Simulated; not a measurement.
# Ho4InGe4Pt2, PBE: a self-consistent calculation at fixed positions

Program: an electronic-structure code (development build), plane waves with its own PAW datasets. The cell is a known structure type with other elements put in, then strained and with its atoms displaced. It was generated, and needn't be a real material.

## Input

Lengths are in Å, energies in eV and positions fractional. Keys for the starting density, mixing and convergence are left out.

```yaml
crystal:
  lattice:
    - [-0.011052, 4.184591, -0.018279]
    - [7.69252, -2.112474, 0.089061]
    - [2.161865, 0.022921, -6.582084]
  atoms:
    - { symbol: Ho, position: [0.383867, 0.809648, 0.394344] }
    - { symbol: Ho, position: [0.54869, 0.162087, 0.613681] }
    - { symbol: Ho, position: [0.368607, 0.685148, 0.963357] }
    - { symbol: Ho, position: [0.668765, 0.287817, 0.034541] }
    - { symbol: In, position: [0.00373, 0.025149, 0.003619] }
    - { symbol: Ge, position: [0.176505, 0.435394, 0.712252] }
    - { symbol: Ge, position: [0.78011, 0.544158, 0.289781] }
    - { symbol: Ge, position: [0.054754, 0.111071, 0.310559] }
    - { symbol: Ge, position: [0.903633, 0.856272, 0.693925] }
    - { symbol: Pt, position: [0.252522, 0.433008, 0.359982] }
    - { symbol: Pt, position: [0.767629, 0.560733, 0.598158] }
kpoints:
  mp_grid: { grid: [5, 3, 3], shift: [0.0, 0.5, 0.5] }
magnetization:
  spin_polarized: false
scf:
  occupations: { method: fermi_dirac }
  lower_state_search: "off"
hamiltonian:
  pseudopotentials: { kind: paw }
  xc: pbe
basis:
  ecutwfc: 420
```

## Result

- Free energy: -93096.6054 eV per cell, -8463.3278 eV per atom (its zero depends on the PAW datasets)
- Energy extrapolated to zero smearing: -93095.2934 eV per cell
- Valence electrons: 189
- k-points at the start of the run: 23
- Spin: not polarised

Electrons near each atom are the smooth valence density's integral over a sphere (radii in Å: Ho 1.40, In 1.40, Ge 1.40, Pt 1.40). The spheres may overlap, only waves up to 11 Å⁻¹ are summed, and the values aren't ionic charges.

| Atom | Electrons |
|---|---|
| Ho 1 | 19.10 |
| Ho 2 | 19.06 |
| Ho 3 | 19.09 |
| Ho 4 | 19.11 |
| In 5 | 11.71 |
| Ge 6 | 13.60 |
| Ge 7 | 14.13 |
| Ge 8 | 13.25 |
| Ge 9 | 13.14 |
| Pt 10 | 17.54 |
| Pt 11 | 17.61 |

Long-wave Fourier components of the smooth valence density, as its integral over the cell times exp(-iG·r), in electrons:

| h k l | d, Å | Re | Im |
|---|---|---|---|
| 0 1 0 | 7.328 | -20.1 | -1.66 |
| 0 0 1 | 6.604 | -19.7 | -2.22 |
| 0 1 1 | 5.866 | 3.53 | -2.54 |
| 0 1 -1 | 4.302 | 9.77 | -7.03 |
| 1 -1 0 | 4.032 | -4.69 | 1.60 |
| 1 0 0 | 4.016 | -8.58 | -0.40 |
| 0 2 1 | 3.715 | -18.9 | -7.92 |
| 0 2 0 | 3.664 | -0.36 | -7.46 |
| 1 0 1 | 3.579 | -8.38 | 2.20 |
| 1 -1 -1 | 3.562 | -9.06 | 10.9 |
| 0 1 2 | 3.423 | -14.8 | -1.75 |
| 1 -1 1 | 3.332 | 4.00 | 7.13 |
| 0 0 2 | 3.302 | 8.19 | 0.83 |
| 1 0 -1 | 3.300 | 11.3 | 3.87 |

This state isn't known to be the ground state.
